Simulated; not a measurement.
# O3VCu, PBE: a self-consistent calculation at fixed positions

Program: an electronic-structure code (development build), plane waves with its own PAW datasets. The cell is strained, with displaced atoms. It was generated, and needn't be a real material.

## Input

Lengths are in Å, energies in eV and positions fractional. Keys for the starting density, mixing and convergence are left out.

```yaml
crystal:
  lattice:
    - [4.702504, 0.013504, -0.029316]
    - [2.262002, 4.765015, 0.003377]
    - [-2.300494, 1.132713, 4.094112]
  atoms:
    - { symbol: O, position: [0.35109, 0.230913, 0.972483] }
    - { symbol: V, position: [0.185139, 0.967117, 0.835384] }
    - { symbol: O, position: [0.990409, 0.774602, 0.546301] }
    - { symbol: O, position: [0.275156, 0.756237, 0.199301] }
    - { symbol: Cu, position: [0.230995, 0.415472, 0.372969] }
kpoints:
  mp_grid: { grid: [5, 4, 5], shift: [0.5, 0.0, 0.5] }
magnetization:
  spin_polarized: false
scf:
  occupations: { method: fermi_dirac }
  lower_state_search: "off"
hamiltonian:
  pseudopotentials: { kind: paw }
  xc: pbe
basis:
  ecutwfc: 420
```

## Result

- Free energy: -11235.5124 eV per cell, -2247.1025 eV per atom (its zero depends on the PAW datasets)
- Energy extrapolated to zero smearing: -11235.4693 eV per cell
- Valence electrons: 50
- k-points at the start of the run: 51
- Spin: not polarised

Electrons near each atom are the smooth valence density's integral over a sphere (radii in Å: O 0.95, V 1.40, Cu 1.40). The spheres may overlap, only waves up to 11 Å⁻¹ are summed, and the values aren't ionic charges.

| Atom | Electrons |
|---|---|
| O 1 | 5.48 |
| V 2 | 12.75 |
| O 3 | 5.50 |
| O 4 | 5.50 |
| Cu 5 | 18.01 |

Long-wave Fourier components of the smooth valence density, as the integral over the cell of the density times exp(-iG·r), in electrons:

| h k l | d, Å | Re | Im |
|---|---|---|---|
| 0 1 0 | 4.578 | -2.66 | -0.92 |
| 0 0 1 | 4.075 | -4.50 | -5.81 |
| 1 0 -1 | 3.933 | 0.43 | -3.09 |
| 1 1 0 | 3.917 | -3.15 | 11.6 |
| 1 0 0 | 3.579 | 6.70 | -32.3 |
| 0 1 1 | 3.565 | 10.6 | 15.6 |
| 1 1 -1 | 3.514 | -6.23 | -20.8 |
| 0 1 -1 | 2.700 | 15.0 | -15.9 |
| 1 -1 -1 | 2.638 | -19.7 | -13.3 |
| 1 2 0 | 2.602 | 16.5 | -1.47 |
| 1 1 1 | 2.427 | 15.3 | -6.96 |
| 1 0 -2 | 2.414 | -17.4 | 2.10 |
| 2 1 -1 | 2.351 | -12.6 | -4.42 |
| 1 -1 0 | 2.316 | 6.26 | -0.59 |

This state isn't known to be the ground state.
